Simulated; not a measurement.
# Br2N2Hf2, r2SCAN: a self-consistent calculation at fixed positions

Program: an electronic-structure code (development build), plane waves with its own PAW datasets. The cell matches entry 1532008 of the Crystallography Open Database, at 0.997 times its volume per atom.

## Input

Lengths are in Å, energies in eV and positions fractional. Keys for the starting density, mixing and convergence are left out.

```yaml
crystal:
  lattice:
    - [4.111742, 0.0, 0.0]
    - [0.0, 3.556784, 0.0]
    - [0.0, 0.0, 8.63401]
  atoms:
    - { symbol: Br, position: [0.25, 0.25, 0.3393] }
    - { symbol: Br, position: [0.75, 0.75, 0.6607] }
    - { symbol: "N", position: [0.25, 0.25, 0.959] }
    - { symbol: "N", position: [0.75, 0.75, 0.041] }
    - { symbol: Hf, position: [0.25, 0.75, 0.1] }
    - { symbol: Hf, position: [0.75, 0.25, 0.9] }
kpoints:
  mp_grid: { grid: [5, 5, 2], shift: [0.0, 0.0, 0.0] }
magnetization:
  spin_polarized: false
scf:
  occupations: { method: fermi_dirac, width: 0.0794 }
  lower_state_search: "off"
hamiltonian:
  pseudopotentials: { kind: paw }
  xc: r2scan
basis:
  ecutwfc: 500
```

## Result

- Free energy: -37832.8787 eV per cell, -6305.4798 eV per atom (its zero depends on the PAW datasets)
- Energy extrapolated to zero smearing: -37832.8787 eV per cell
- Valence electrons: 76
- k-points at the start of the run: 18
- Spin: not polarised

Electrons near each atom are the smooth valence density's integral over a sphere (radii in Å: Br 1.40, N 1.02, Hf 1.40). The spheres may overlap, only waves up to 11 Å⁻¹ are summed, and the values aren't ionic charges.

| Atom | Electrons |
|---|---|
| Br 1 | 6.16 |
| Br 2 | 6.16 |
| N 3 | 5.11 |
| N 4 | 5.11 |
| Hf 5 | 24.23 |
| Hf 6 | 24.23 |

Long-wave Fourier components of the smooth valence density, as its integral over the cell times exp(-iG·r), in electrons:

| h k l | d, Å | Re | Im |
|---|---|---|---|
| 0 0 1 | 8.634 | 42.1 | 0.00 |
| 0 0 2 | 4.317 | 16.4 | 0.00 |
| 1 0 1 | 3.712 | -27.5 | 0.00 |
| 1 0 -1 | 3.712 | 27.5 | 0.00 |
| 0 1 1 | 3.289 | 17.6 | 0.00 |
| 0 1 -1 | 3.289 | -17.6 | 0.00 |
| 1 0 2 | 2.977 | -24.4 | 0.00 |
| 1 0 -2 | 2.977 | 24.4 | 0.00 |
| 0 0 3 | 2.878 | -0.09 | 0.00 |
| 0 1 2 | 2.745 | 38.6 | 0.00 |
| 0 1 -2 | 2.745 | -38.6 | 0.00 |
| 1 1 0 | 2.690 | 21.2 | 0.00 |
| 1 -1 0 | 2.690 | -21.2 | 0.00 |
| 1 1 1 | 2.568 | 21.3 | 0.00 |

This state isn't known to be the ground state.
